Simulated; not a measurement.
# Zn12Ho4, PBE: a self-consistent calculation at fixed positions

Program: an electronic-structure code (development build), plane waves with its own PAW datasets. The cell is strained, with displaced atoms. It was generated, and needn't be a real material.

## Input

Lengths are in Å, energies in eV and positions fractional. Keys for the starting density, mixing and convergence are left out.

```yaml
crystal:
  lattice:
    - [6.838024, 0.0085, -0.001935]
    - [0.005541, 4.439094, 0.006026]
    - [-0.003178, 0.015182, 11.14721]
  atoms:
    - { symbol: Zn, position: [0.918211, 0.243594, 0.856218] }
    - { symbol: Zn, position: [0.585099, 0.740364, 0.354918] }
    - { symbol: Zn, position: [0.425934, 0.264174, 0.641444] }
    - { symbol: Zn, position: [0.090872, 0.736174, 0.153578] }
    - { symbol: Zn, position: [0.218679, 0.235541, 0.039624] }
    - { symbol: Zn, position: [0.286388, 0.728893, 0.543801] }
    - { symbol: Zn, position: [0.723437, 0.256525, 0.457659] }
    - { symbol: Zn, position: [0.775613, 0.743031, 0.963188] }
    - { symbol: Zn, position: [0.542482, 0.269921, 0.896537] }
    - { symbol: Zn, position: [0.966953, 0.738701, 0.38994] }
    - { symbol: Zn, position: [0.033986, 0.247436, 0.599111] }
    - { symbol: Zn, position: [0.454153, 0.738704, 0.103698] }
    - { symbol: Ho, position: [0.299335, 0.24352, 0.332368] }
    - { symbol: Ho, position: [0.21547, 0.748621, 0.836698] }
    - { symbol: Ho, position: [0.786177, 0.264535, 0.160089] }
    - { symbol: Ho, position: [0.724215, 0.735801, 0.657533] }
kpoints:
  mp_grid: { grid: [3, 4, 2], shift: [0.0, 0.5, 0.0] }
magnetization:
  spin_polarized: false
scf:
  occupations: { method: fermi_dirac }
  lower_state_search: "off"
hamiltonian:
  pseudopotentials: { kind: paw }
  xc: pbe
basis:
  ecutwfc: 420
```

## Result

- Free energy: -85100.6949 eV per cell, -5318.7934 eV per atom (its zero depends on the PAW datasets)
- Energy extrapolated to zero smearing: -85099.2223 eV per cell
- Valence electrons: 228
- k-points at the start of the run: 12
- Spin: not polarised

Electrons near each atom are the smooth valence density's integral over a sphere (radii in Å: Zn 1.40, Ho 1.40). The spheres may overlap, only waves up to 11 Å⁻¹ are summed, and the values aren't ionic charges.

| Atom | Electrons |
|---|---|
| Zn 1 | 11.20 |
| Zn 2 | 11.22 |
| Zn 3 | 11.20 |
| Zn 4 | 11.24 |
| Zn 5 | 11.18 |
| Zn 6 | 11.17 |
| Zn 7 | 11.21 |
| Zn 8 | 11.18 |
| Zn 9 | 11.13 |
| Zn 10 | 11.10 |
| Zn 11 | 11.12 |
| Zn 12 | 11.14 |
| Ho 13 | 18.87 |
| Ho 14 | 18.86 |
| Ho 15 | 18.86 |
| Ho 16 | 18.87 |

Long-wave Fourier components of the smooth valence density, as the integral over the cell of the density times exp(-iG·r), in electrons:

| h k l | d, Å | Re | Im |
|---|---|---|---|
| 0 0 1 | 11.147 | -0.16 | -1.79 |
| 1 0 0 | 6.838 | -1.00 | 0.66 |
| 1 0 -1 | 5.830 | 7.01 | -2.55 |
| 1 0 1 | 5.827 | 5.05 | -0.32 |
| 0 0 2 | 5.574 | 4.83 | -1.24 |
| 0 1 0 | 4.439 | -8.25 | -0.02 |
| 1 0 -2 | 4.322 | -10.9 | 3.32 |
| 1 0 2 | 4.319 | 8.97 | 1.95 |
| 0 1 1 | 4.128 | -8.79 | -0.99 |
| 0 1 -1 | 4.120 | 11.2 | -0.61 |
| 1 1 0 | 3.728 | 4.26 | -2.00 |
| 1 -1 0 | 3.719 | 0.31 | -4.37 |
| 0 0 3 | 3.716 | 0.75 | 4.80 |
| 1 1 1 | 3.537 | 13.7 | 0.17 |

This state isn't known to be the ground state. Spin polarisation was switched off, and a magnetic state may lie much lower.
